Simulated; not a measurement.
# Ga2Eu, RPBE: a self-consistent calculation at fixed positions

Program: an electronic-structure code (development build), plane waves with its own PAW datasets. The cell matches entry 1524294 of the Crystallography Open Database, at 0.983 times its volume per atom.

## Input

Lengths are in Å, energies in eV and positions fractional. Keys for the starting density, mixing and convergence are left out.

```yaml
crystal:
  lattice:
    - [4.31986289, 0.0, 0.0]
    - [-2.15993145, 3.74111063, 0.0]
    - [0.0, 0.0, 4.49385047]
  atoms:
    - { symbol: Ga, position: [0.3333, 0.6667, 0.5] }
    - { symbol: Ga, position: [0.6666, 0.3333, 0.5] }
    - { symbol: Eu, position: [0.0, 0.0, 0.0] }
kpoints:
  mp_grid: { grid: [5, 5, 4], shift: [0.0, 0.0, 0.0] }
magnetization:
  spin_polarized: false
scf:
  occupations: { method: fermi_dirac }
  lower_state_search: "off"
hamiltonian:
  pseudopotentials: { kind: paw }
  xc: rpbe
basis:
  ecutwfc: 420
```

## Result

- Free energy: -16349.3981 eV per cell, -5449.7994 eV per atom (its zero depends on the PAW datasets)
- Energy extrapolated to zero smearing: -16348.9484 eV per cell
- Valence electrons: 43
- k-points at the start of the run: 27
- Spin: not polarised

Electrons near each atom are the smooth valence density's integral over a sphere (radii in Å: Ga 1.40, Eu 1.40). The spheres may overlap, only waves up to 11 Å⁻¹ are summed, and the values aren't ionic charges.

| Atom | Electrons |
|---|---|
| Ga 1 | 12.13 |
| Ga 2 | 12.13 |
| Eu 3 | 14.66 |

Long-wave Fourier components of the smooth valence density, as its integral over the cell times exp(-iG·r), in electrons:

| h k l | d, Å | Re | Im |
|---|---|---|---|
| 0 0 1 | 4.494 | -9.00 | 0.00 |
| 1 -1 0 | 3.741 | 1.20 | 0.00 |
| 1 0 0 | 3.741 | 1.20 | 0.00 |
| 0 1 0 | 3.741 | 1.21 | 0.00 |
| 1 0 1 | 2.875 | 18.1 | 0.00 |
| 1 0 -1 | 2.875 | 18.1 | 0.00 |
| 1 -1 1 | 2.875 | 18.1 | 0.00 |
| 1 -1 -1 | 2.875 | 18.1 | 0.00 |
| 0 1 1 | 2.875 | 18.1 | 0.00 |
| 0 1 -1 | 2.875 | 18.1 | 0.00 |
| 0 0 2 | 2.247 | 22.0 | 0.00 |
| 2 -1 0 | 2.160 | 21.3 | 0.01 |
| 1 -2 0 | 2.160 | 21.3 | 0.00 |
| 1 1 0 | 2.160 | 21.3 | 0.00 |

This state isn't known to be the ground state.
